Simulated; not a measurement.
# CdBa2, a composed functional: a self-consistent calculation at fixed positions

Program: an electronic-structure code (development build), plane waves with its own PAW datasets. The cell is strained, with displaced atoms. It was generated, and needn't be a real material.

## Input

Lengths are in Å, energies in eV and positions fractional. Keys for the starting density, mixing and convergence are left out.

```yaml
crystal:
  lattice:
    - [0.043396, 4.201107, -0.117802]
    - [4.413537, 0.043396, -0.014587]
    - [2.254416, 2.331824, -7.580297]
  atoms:
    - { symbol: Cd, position: [0.996369, 0.000261, 0.997947] }
    - { symbol: Ba, position: [0.390604, 0.384055, 0.282639] }
    - { symbol: Ba, position: [0.611992, 0.638654, 0.738603] }
kpoints:
  mp_grid: { grid: [3, 3, 1], shift: [0, 0, 0] }
magnetization:
  spin_polarized: false
scf:
  occupations: { method: fermi_dirac, width: 0.0256 }
hamiltonian:
  pseudopotentials: { kind: paw }
  xc: { exchange: pbesol, correlation: pbesol, exx: { coeff: 0.356 } }
basis:
  ecutwfc: 420
```

## Result

The hybrid ran on the mesh above. Its free energy and density were then corrected to a 5×4×3 mesh, by adding the change that a PBEsol run showed between the two meshes.

- Free energy: -20022.5260 eV per cell, -6674.1753 eV per atom (its zero depends on the PAW datasets)
- Valence electrons: 40
- k-points at the start of the run: 5
- Spin: not polarised

Electrons near each atom are the smooth valence density's integral over a sphere (radii in Å: Cd 1.40, Ba 1.40). The spheres may overlap, only waves up to 11 Å⁻¹ are summed, and the values aren't ionic charges.

| Atom | Electrons |
|---|---|
| Cd 1 | 18.70 |
| Ba 2 | 7.31 |
| Ba 3 | 7.32 |

Long-wave Fourier components of the smooth valence density, as its integral over the cell times exp(-iG·r), in electrons:

| h k l | d, Å | Re | Im |
|---|---|---|---|
| 0 0 1 | 7.505 | 16.5 | 0.40 |
| 0 1 1 | 4.240 | 9.54 | 1.11 |
| 0 1 0 | 4.227 | 8.65 | 0.51 |
| 1 0 1 | 4.100 | 10.5 | 0.97 |
| 1 0 0 | 3.983 | 8.01 | 0.42 |
| 0 0 2 | 3.753 | 6.32 | 1.59 |
| 0 1 2 | 3.319 | 21.0 | -1.06 |
| 1 0 2 | 3.307 | 21.4 | -0.31 |
| 0 1 -1 | 3.300 | 20.6 | -0.23 |
| 1 0 -1 | 3.130 | 19.2 | 0.45 |
| 1 1 1 | 3.071 | 20.5 | -0.54 |
| 1 -1 0 | 3.011 | 20.3 | 0.75 |
| 1 1 2 | 2.888 | 10.8 | 1.11 |
| 1 -1 1 | 2.830 | 11.3 | 0.49 |

This state isn't known to be the ground state.
